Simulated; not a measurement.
# I4Bi3Cu, PBE with spin-orbit coupling: a self-consistent calculation at fixed positions

Program: an electronic-structure code (development build), plane waves with its own PAW datasets. The cell is a crystal's, with a point defect. It was generated, and needn't be a real material.

## Input

Lengths are in Å, energies in eV and positions fractional. Keys for the starting density, mixing and convergence are left out.

```yaml
crystal:
  lattice:
    - [-0.006674, 4.334351, 0.003977]
    - [7.022651, -2.178013, 0.007579]
    - [3.128829, -0.013816, -9.740244]
  atoms:
    - { symbol: I, position: [0.859427, 0.704548, 0.631567] }
    - { symbol: I, position: [0.1471, 0.289003, 0.379432] }
    - { symbol: Bi, position: [0.233643, 0.424039, 0.722892] }
    - { symbol: Cu, position: [0.779276, 0.635715, 0.295308], spin: 1, spin_axis: [0.30583, -0.00135, -0.95208] }
    - { symbol: Bi, position: [0.800254, 0.649606, 0.986225] }
    - { symbol: Bi, position: [0.202417, 0.350432, 0.026456] }
    - { symbol: I, position: [0.536927, 0.096377, 0.762691] }
    - { symbol: I, position: [0.456166, 0.91411, 0.213182] }
kpoints:
  mp_grid: { grid: [5, 3, 2], shift: [0.0, 0.0, 0.5] }
magnetization:
  noncollinear: true
  spin_orbit: true
scf:
  occupations: { method: fermi_dirac }
hamiltonian:
  pseudopotentials: { kind: paw_fr }
  xc: pbe
total_charge: 2
basis:
  ecutwfc: 420
```

## Result

- Free energy: -74018.2244 eV per cell, -9252.2781 eV per atom (its zero depends on the PAW datasets)
- Energy extrapolated to zero smearing: -74018.1307 eV per cell
- Valence electrons: 130
- k-points at the start of the run: 30
- Spin: spinor wavefunctions, with every site's spin moment under 0.01 μB

Electrons near each atom are the smooth valence density's integral over a sphere (radii in Å: I 1.40, Bi 1.40, Cu 1.40). The spheres may overlap, only waves up to 11 Å⁻¹ are summed, and the values aren't ionic charges.

| Atom | Electrons |
|---|---|
| I 1 | 15.01 |
| I 2 | 14.85 |
| Bi 3 | 12.72 |
| Cu 4 | 17.89 |
| Bi 5 | 12.71 |
| Bi 6 | 12.77 |
| I 7 | 14.95 |
| I 8 | 14.89 |

Long-wave Fourier components of the smooth valence density, as its integral over the cell times exp(-iG·r), in electrons:

| h k l | d, Å | Re | Im |
|---|---|---|---|
| 0 0 1 | 9.745 | 2.44 | -3.99 |
| 0 1 0 | 6.686 | -20.7 | 6.43 |
| 0 1 1 | 6.516 | 11.2 | -0.84 |
| 0 0 2 | 4.872 | -28.9 | -0.23 |
| 0 1 -1 | 4.865 | -10.8 | -1.41 |
| 0 1 2 | 4.673 | 1.99 | -10.4 |
| 1 -1 0 | 4.126 | 17.0 | -5.14 |
| 1 0 0 | 4.120 | 1.34 | 4.79 |
| 1 -1 -1 | 3.937 | -8.06 | 8.63 |
| 1 0 1 | 3.927 | -6.57 | -4.36 |
| 1 0 -1 | 3.675 | -11.8 | -0.86 |
| 1 -1 1 | 3.675 | -3.27 | -4.31 |
| 0 2 1 | 3.507 | 18.4 | 10.8 |
| 0 1 -2 | 3.467 | -26.0 | -1.57 |

This state isn't known to be the ground state.
